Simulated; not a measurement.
# Eu5Y, r2SCAN: a self-consistent calculation at fixed positions

Program: an electronic-structure code (development build), plane waves with its own PAW datasets. The cell is a known structure type with other elements put in, at an estimated volume. It was generated, and needn't be a real material.

## Input

Lengths are in Å, energies in eV and positions fractional. Keys for the starting density, mixing and convergence are left out.

```yaml
crystal:
  lattice:
    - [3.320076, 5.750536, 0.0]
    - [-3.320076, 5.750536, 0.0]
    - [0.0, 0.0, 5.276609]
  atoms:
    - { symbol: Eu, position: [0.3333, 0.3334, 0.0] }
    - { symbol: Eu, position: [0.6666, 0.6667, 0.0] }
    - { symbol: Eu, position: [0.5, 0.5, 0.5] }
    - { symbol: Eu, position: [0.5, 0.0, 0.5] }
    - { symbol: Eu, position: [0.0, 0.5, 0.5] }
    - { symbol: "Y", position: [0.0, 0.0, 0.0] }
kpoints:
  mp_grid: { grid: [3, 3, 4], shift: [0.0, 0.0, 0.5] }
magnetization:
  spin_polarized: false
scf:
  occupations: { method: fermi_dirac }
  lower_state_search: standard
hamiltonian:
  pseudopotentials: { kind: paw }
  xc: r2scan
basis:
  ecutwfc: 500
```

## Result

- Free energy: -47721.0964 eV per cell, -7953.5161 eV per atom (its zero depends on the PAW datasets)
- Energy extrapolated to zero smearing: -47720.6521 eV per cell
- Valence electrons: 96
- k-points at the start of the run: 18 (the crystal's symmetry wasn't imposed)
- Spin: not polarised

Electrons near each atom are the smooth valence density's integral over a sphere (radii in Å: Eu 1.40, Y 1.40). The spheres may overlap, only waves up to 11 Å⁻¹ are summed, and the values aren't ionic charges.

| Atom | Electrons |
|---|---|
| Eu 1 | 14.86 |
| Eu 2 | 14.86 |
| Eu 3 | 14.90 |
| Eu 4 | 14.90 |
| Eu 5 | 14.90 |
| Y 6 | 8.61 |

Long-wave Fourier components of the smooth valence density, as its integral over the cell times exp(-iG·r), in electrons:

| h k l | d, Å | Re | Im |
|---|---|---|---|
| 0 1 0 | 5.750 | -19.7 | 0.00 |
| 1 0 0 | 5.750 | -19.7 | 0.00 |
| 1 1 0 | 5.750 | -19.7 | 0.00 |
| 0 0 1 | 5.277 | -5.52 | 0.02 |
| 0 1 1 | 3.888 | 6.67 | -0.01 |
| 0 1 -1 | 3.888 | 6.67 | 0.01 |
| 1 0 1 | 3.888 | 6.67 | -0.01 |
| 1 0 -1 | 3.888 | 6.67 | 0.01 |
| 1 1 1 | 3.888 | 6.67 | -0.01 |
| 1 1 -1 | 3.888 | 6.67 | 0.01 |
| 1 -1 0 | 3.320 | 16.2 | 0.01 |
| 1 2 0 | 3.320 | 16.2 | -0.01 |
| 2 1 0 | 3.320 | 16.2 | 0.01 |
| 0 2 0 | 2.875 | 23.2 | 0.01 |

This state isn't known to be the ground state.
